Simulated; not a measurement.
# In2HgSe4, PBE: a self-consistent calculation at fixed positions

Program: an electronic-structure code (development build), plane waves with its own PAW datasets. The cell is a known structure type with other elements put in, then strained and with its atoms displaced. It was generated, and needn't be a real material.

## Input

Lengths are in Å, energies in eV and positions fractional. Keys for the starting density, mixing and convergence are left out.

```yaml
crystal:
  lattice:
    - [0.14318, 5.802364, -0.041079]
    - [5.821155, 0.14318, 0.049488]
    - [2.932688, 3.013844, -5.787911]
  atoms:
    - { symbol: In, position: [0.743966, 0.239839, 0.50254] }
    - { symbol: Hg, position: [0.024654, 0.006829, 0.001563] }
    - { symbol: Se, position: [0.342641, 0.385265, 0.737939] }
    - { symbol: Se, position: [0.572906, 0.078622, 0.302432] }
    - { symbol: Se, position: [0.904353, 0.853449, 0.730638] }
    - { symbol: Se, position: [0.119042, 0.612422, 0.304897] }
    - { symbol: In, position: [0.49356, 0.511132, 0.988832] }
kpoints:
  mp_grid: { grid: [4, 4, 3], shift: [0.0, 0.5, 0.0] }
magnetization:
  spin_polarized: false
scf:
  occupations: { method: fermi_dirac }
  lower_state_search: "off"
hamiltonian:
  pseudopotentials: { kind: paw }
  xc: pbe
basis:
  ecutwfc: 420
```

## Result

- Free energy: -46888.1566 eV per cell, -6698.3081 eV per atom (its zero depends on the PAW datasets)
- Energy extrapolated to zero smearing: -46888.1563 eV per cell
- Valence electrons: 110
- k-points at the start of the run: 24
- Spin: not polarised

Electrons near each atom are the smooth valence density's integral over a sphere (radii in Å: In 1.40, Hg 1.40, Se 1.40). The spheres may overlap, only waves up to 11 Å⁻¹ are summed, and the values aren't ionic charges.

| Atom | Electrons |
|---|---|
| In 1 | 11.60 |
| Hg 2 | 18.67 |
| Se 3 | 15.15 |
| Se 4 | 15.00 |
| Se 5 | 15.01 |
| Se 6 | 15.01 |
| In 7 | 11.44 |

Long-wave Fourier components of the smooth valence density, as the integral over the cell of the density times exp(-iG·r), in electrons:

| h k l | d, Å | Re | Im |
|---|---|---|---|
| 0 0 1 | 5.791 | 5.05 | 2.17 |
| 0 1 0 | 5.234 | 6.72 | -6.08 |
| 1 0 1 | 5.215 | 6.90 | -7.21 |
| 0 1 1 | 5.161 | 5.62 | 4.26 |
| 1 0 0 | 5.153 | 7.30 | 0.37 |
| 1 1 1 | 4.211 | 14.6 | -6.56 |
| 1 -1 0 | 4.008 | 13.8 | -0.99 |
| 1 1 0 | 3.409 | 20.8 | 42.7 |
| 1 1 2 | 3.402 | 28.7 | -45.9 |
| 1 -1 1 | 3.330 | 35.8 | 43.7 |
| 1 -1 -1 | 3.261 | 34.2 | -44.4 |
| 0 1 -1 | 3.243 | 3.89 | 10.3 |
| 1 0 2 | 3.235 | 5.80 | 7.03 |
| 1 0 -1 | 3.192 | 4.76 | -13.4 |

This state isn't known to be the ground state.
